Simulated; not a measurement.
# Ba2BiSbO6, r2SCAN: a self-consistent calculation at fixed positions

Program: an electronic-structure code (development build), plane waves with its own PAW datasets. The cell matches entry 2100574 of the Crystallography Open Database, at 0.966 times its volume per atom.

## Input

Lengths are in Å, energies in eV and positions fractional. Keys for the starting density, mixing and convergence are left out.

```yaml
crystal:
  lattice:
    - [2.99410268, 1.72864453, 4.87100995]
    - [-2.99410268, 1.72864453, 4.87100995]
    - [0.0, -3.45728905, 4.87100995]
  atoms:
    - { symbol: Ba, position: [0.2511, 0.2511, 0.2511] }
    - { symbol: Ba, position: [0.7489, 0.7489, 0.7489] }
    - { symbol: Bi, position: [0.0, 0.0, 0.0] }
    - { symbol: Sb, position: [0.5, 0.5, 0.5] }
    - { symbol: O, position: [0.76354, 0.69998, 0.26791] }
    - { symbol: O, position: [0.26791, 0.76354, 0.69998] }
    - { symbol: O, position: [0.69998, 0.26791, 0.76354] }
    - { symbol: O, position: [0.23646, 0.30002, 0.73209] }
    - { symbol: O, position: [0.73209, 0.23646, 0.30002] }
    - { symbol: O, position: [0.30002, 0.73209, 0.23646] }
kpoints:
  mp_grid: { grid: [4, 4, 4], shift: [0.0, 0.0, 0.0] }
magnetization:
  spin_polarized: false
scf:
  occupations: { method: tetrahedron }
  lower_state_search: "off"
hamiltonian:
  pseudopotentials: { kind: paw }
  xc: r2scan
basis:
  ecutwfc: 500
```

## Result

- Free energy: -34257.2254 eV per cell, -3425.7225 eV per atom (its zero depends on the PAW datasets)
- Valence electrons: 86
- k-points at the start of the run: 14
- Spin: not polarised

Electrons near each atom are the smooth valence density's integral over a sphere (radii in Å: Ba 1.40, Bi 1.40, Sb 1.40, O 0.95). The spheres may overlap, only waves up to 11 Å⁻¹ are summed, and the values aren't ionic charges.

| Atom | Electrons |
|---|---|
| Ba 1 | 7.36 |
| Ba 2 | 7.36 |
| Bi 3 | 12.77 |
| Sb 4 | 14.08 |
| O 5 | 5.76 |
| O 6 | 5.76 |
| O 7 | 5.76 |
| O 8 | 5.76 |
| O 9 | 5.76 |
| O 10 | 5.76 |

Long-wave Fourier components of the smooth valence density, as its integral over the cell times exp(-iG·r), in electrons:

| h k l | d, Å | Re | Im |
|---|---|---|---|
| 0 0 1 | 4.887 | -4.21 | 0.00 |
| 1 0 0 | 4.887 | -4.21 | 0.00 |
| 0 1 0 | 4.887 | -4.21 | 0.00 |
| 1 1 1 | 4.871 | -4.00 | 0.00 |
| 1 0 1 | 4.229 | 20.6 | 0.00 |
| 1 1 0 | 4.229 | 20.6 | 0.00 |
| 0 1 1 | 4.229 | 20.6 | 0.00 |
| 1 -1 0 | 2.994 | 14.3 | 0.00 |
| 0 1 -1 | 2.994 | 14.3 | 0.00 |
| 1 0 -1 | 2.994 | 14.3 | 0.00 |
| 2 1 1 | 2.987 | 14.9 | 0.00 |
| 1 1 2 | 2.987 | 14.9 | 0.00 |
| 1 2 1 | 2.987 | 14.9 | 0.00 |
| 1 -1 1 | 2.553 | -0.05 | 0.00 |

This state isn't known to be the ground state.
